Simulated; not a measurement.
# Zn2Br2S8, a composed functional: a self-consistent calculation at fixed positions

Program: an electronic-structure code (development build), plane waves with its own PAW datasets. The cell is a slab in vacuum. It was generated, and needn't be a real material.

## Input

Lengths are in Å, energies in eV and positions fractional. Keys for the starting density, mixing and convergence are left out.

```yaml
crystal:
  lattice:
    - [6.298315, 0.0, 0.0]
    - [-0.028825, 6.337046, 0.0]
    - [0.0, 0.0, 22.82160263]
  atoms:
    - { symbol: Zn, position: [0.475565, 0.766214, 0.56431128] }
    - { symbol: Zn, position: [0.465172, 0.242163, 0.45108405] }
    - { symbol: Br, position: [0.022839, 0.730213, 0.40012606] }
    - { symbol: Br, position: [0.973454, 0.248372, 0.60542564] }
    - { symbol: S, position: [0.225022, 0.629182, 0.46790335] }
    - { symbol: S, position: [0.758003, 0.922149, 0.45554316] }
    - { symbol: S, position: [0.765137, 0.422641, 0.55249626] }
    - { symbol: S, position: [0.208271, 0.170483, 0.54815329] }
    - { symbol: S, position: [0.178375, 0.540547, 0.62754588] }
    - { symbol: S, position: [0.742982, 0.989811, 0.62264589] }
    - { symbol: S, position: [0.813596, 0.443587, 0.37688365] }
    - { symbol: S, position: [0.244453, 0.064413, 0.37245412] }
kpoints:
  mp_grid: { grid: [3, 3, 1], shift: [0.5, 0.0, 0.0] }
magnetization:
  spin_polarized: false
scf:
  occupations: { method: fermi_dirac }
  lower_state_search: "off"
hamiltonian:
  pseudopotentials: { kind: paw }
  xc: { exchange: r2scan, correlation: pbe }
efield:
  axis: 3
  dipole_correction: true
  amplitude: 0.122
basis:
  ecutwfc: 500
```

## Result

- Free energy: -19466.7669 eV per cell, -1622.2306 eV per atom (its zero depends on the PAW datasets)
- Energy extrapolated to zero smearing: -19466.5727 eV per cell
- Valence electrons: 86
- k-points at the start of the run: 5
- Spin: not polarised

Electrons near each atom are the smooth valence density's integral over a sphere (radii in Å: Zn 1.40, Br 1.40, S 1.32). The spheres may overlap, only waves up to 11 Å⁻¹ are summed, and the values aren't ionic charges.

| Atom | Electrons |
|---|---|
| Zn 1 | 10.68 |
| Zn 2 | 10.70 |
| Br 3 | 6.23 |
| Br 4 | 6.73 |
| S 5 | 5.29 |
| S 6 | 5.03 |
| S 7 | 5.30 |
| S 8 | 5.41 |
| S 9 | 5.13 |
| S 10 | 5.25 |
| S 11 | 5.07 |
| S 12 | 5.02 |

Long-wave Fourier components of the smooth valence density, as its integral over the cell times exp(-iG·r), in electrons:

| h k l | d, Å | Re | Im |
|---|---|---|---|
| 0 0 1 | 22.822 | -72.6 | 2.06 |
| 0 0 2 | 11.411 | 40.0 | -3.22 |
| 0 0 3 | 7.607 | -5.38 | 2.97 |
| 0 1 0 | 6.337 | 0.07 | -2.94 |
| 1 0 0 | 6.298 | -3.41 | -3.49 |
| 0 1 1 | 6.106 | -1.51 | 1.75 |
| 0 1 -1 | 6.106 | 1.28 | 2.95 |
| 1 0 1 | 6.071 | 4.09 | 2.62 |
| 1 0 -1 | 6.071 | 7.05 | 3.86 |
| 0 0 4 | 5.705 | -16.5 | -1.35 |
| 0 1 2 | 5.540 | 2.86 | -0.20 |
| 0 1 -2 | 5.540 | -2.48 | -2.01 |
| 1 0 2 | 5.514 | -8.06 | -1.60 |
| 1 0 -2 | 5.514 | -12.4 | -3.80 |

This state isn't known to be the ground state.
